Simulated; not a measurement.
# PtDy2Si4Ga6, a composed functional: a self-consistent calculation at fixed positions

Program: an electronic-structure code (development build), plane waves with its own PAW datasets. The cell is a known structure type with other elements put in, at an estimated volume. It was generated, and needn't be a real material.

## Input

Lengths are in Å, energies in eV and positions fractional. Keys for the starting density, mixing and convergence are left out.

```yaml
crystal:
  lattice:
    - [2.16178, 3.74431, 0.0]
    - [-2.16178, 3.74431, 0.0]
    - [0.0, -2.496207, 17.585525]
  atoms:
    - { symbol: Pt, position: [0.0, 0.0, 0.0] }
    - { symbol: Dy, position: [0.43376, 0.43386, 0.30138] }
    - { symbol: Dy, position: [0.56624, 0.56614, 0.69862] }
    - { symbol: Si, position: [0.13494, 0.13494, 0.40482] }
    - { symbol: Si, position: [0.86506, 0.86506, 0.59518] }
    - { symbol: Si, position: [0.73418, 0.73408, 0.20244] }
    - { symbol: Si, position: [0.26582, 0.26592, 0.79756] }
    - { symbol: Ga, position: [0.81488, 0.81478, 0.44454] }
    - { symbol: Ga, position: [0.18512, 0.18522, 0.55546] }
    - { symbol: Ga, position: [0.68186, 0.68176, 0.04548] }
    - { symbol: Ga, position: [0.31814, 0.31824, 0.95452] }
    - { symbol: Ga, position: [0.0499, 0.0499, 0.1497] }
    - { symbol: Ga, position: [0.9501, 0.9501, 0.8503] }
kpoints:
  mp_grid: { grid: [5, 5, 1], shift: [0.0, 0.0, 0.5] }
magnetization:
  spin_polarized: false
scf:
  occupations: { method: fermi_dirac }
  lower_state_search: standard
hamiltonian:
  pseudopotentials: { kind: paw }
  xc: { exchange: r2scan, correlation: pbe }
basis:
  ecutwfc: 500
```

## Result

- Free energy: -59057.8400 eV per cell, -4542.9108 eV per atom (its zero depends on the PAW datasets)
- Energy extrapolated to zero smearing: -59057.4857 eV per cell
- Valence electrons: 152
- k-points at the start of the run: 13
- Spin: not polarised

Electrons near each atom are the smooth valence density's integral over a sphere (radii in Å: Pt 1.40, Dy 1.40, Si 1.40, Ga 1.40). The spheres may overlap, only waves up to 11 Å⁻¹ are summed, and the values aren't ionic charges.

| Atom | Electrons |
|---|---|
| Pt 1 | 17.22 |
| Dy 2 | 17.74 |
| Dy 3 | 17.74 |
| Si 4 | 3.34 |
| Si 5 | 3.34 |
| Si 6 | 3.27 |
| Si 7 | 3.27 |
| Ga 8 | 11.96 |
| Ga 9 | 11.96 |
| Ga 10 | 11.97 |
| Ga 11 | 11.97 |
| Ga 12 | 11.90 |
| Ga 13 | 11.90 |

Long-wave Fourier components of the smooth valence density, as its integral over the cell times exp(-iG·r), in electrons:

| h k l | d, Å | Re | Im |
|---|---|---|---|
| 0 0 1 | 17.585 | 16.8 | 0.00 |
| 0 0 2 | 8.793 | 16.0 | 0.00 |
| 0 0 3 | 5.862 | 22.4 | 0.00 |
| 0 0 4 | 4.396 | 16.4 | 0.00 |
| 0 1 0 | 3.735 | 7.47 | 0.00 |
| 1 1 -1 | 3.735 | 7.51 | 0.00 |
| 1 0 0 | 3.735 | 7.51 | 0.00 |
| 0 1 -1 | 3.707 | 17.5 | 0.00 |
| 1 1 0 | 3.707 | 17.5 | 0.00 |
| 1 0 -1 | 3.707 | 17.5 | 0.00 |
| 0 1 1 | 3.602 | 12.1 | 0.00 |
| 1 1 -2 | 3.602 | 12.0 | 0.00 |
| 1 0 1 | 3.602 | 12.0 | 0.00 |
| 0 1 -2 | 3.529 | 24.1 | 0.00 |

This state isn't known to be the ground state.
